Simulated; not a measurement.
# CrFe, PBE: a self-consistent calculation at fixed positions

Program: an electronic-structure code (development build), plane waves with its own PAW datasets. The cell is a known structure type with other elements put in, at an estimated volume. It was generated, and needn't be a real material.

## Input

Lengths are in Å, energies in eV and positions fractional. Keys for the starting density, mixing and convergence are left out.

```yaml
crystal:
  lattice:
    - [2.54705163, 0.0, 0.0]
    - [-1.27352582, 2.20581142, 0.0]
    - [0.0, 0.0, 4.12622364]
  atoms:
    - { symbol: Cr, position: [0.333333333, 0.666666667, 0.25], spin: 2.7, spin_axis: [0.41236, -0.68839, -0.59672] }
    - { symbol: Fe, position: [0.666666667, 0.333333333, 0.75], spin: 3.6, spin_axis: [-0.79421, -0.59252, 0.1347] }
kpoints:
  mp_grid: { grid: [8, 8, 4], shift: [0.0, 0.0, 0.0] }
magnetization:
  noncollinear: true
  spin_orbit: false
scf:
  occupations: { method: fermi_dirac }
hamiltonian:
  pseudopotentials: { kind: paw }
  xc: pbe
basis:
  ecutwfc: 420
```

## Result

The moments were held by a constraint that the input above leaves out: spin_locking {"lock_directions": true}.

- Free energy: -7857.8803 eV per cell, -3928.9401 eV per atom (its zero depends on the PAW datasets)
- Energy extrapolated to zero smearing: -7857.8329 eV per cell
- Valence electrons: 30
- k-points at the start of the run: 30
- Spin: spinor wavefunctions, with every site's spin moment under 0.01 μB

Electrons near each atom are the smooth valence density's integral over a sphere (radii in Å: Cr 1.40, Fe 1.40). The spheres may overlap, only waves up to 11 Å⁻¹ are summed, and the values aren't ionic charges.

| Atom | Electrons |
|---|---|
| Cr 1 | 13.86 |
| Fe 2 | 16.12 |

Long-wave Fourier components of the smooth valence density, as its integral over the cell times exp(-iG·r), in electrons:

| h k l | d, Å | Re | Im |
|---|---|---|---|
| 0 0 1 | 4.126 | 0.00 | 2.10 |
| 0 1 0 | 2.206 | -8.20 | -1.66 |
| 1 -1 0 | 2.206 | -8.20 | -1.66 |
| 1 0 0 | 2.206 | -8.20 | 1.66 |
| 0 0 2 | 2.063 | -15.3 | 0.00 |
| 0 1 1 | 1.945 | 12.5 | -0.88 |
| 0 1 -1 | 1.945 | -12.5 | 0.88 |
| 1 -1 1 | 1.945 | 12.5 | -0.88 |
| 1 -1 -1 | 1.945 | -12.5 | 0.88 |
| 1 0 1 | 1.945 | -12.5 | -0.88 |
| 1 0 -1 | 1.945 | 12.5 | 0.88 |
| 0 1 2 | 1.507 | 5.22 | 1.24 |
| 0 1 -2 | 1.507 | 5.22 | 1.24 |
| 1 0 2 | 1.507 | 5.22 | -1.24 |
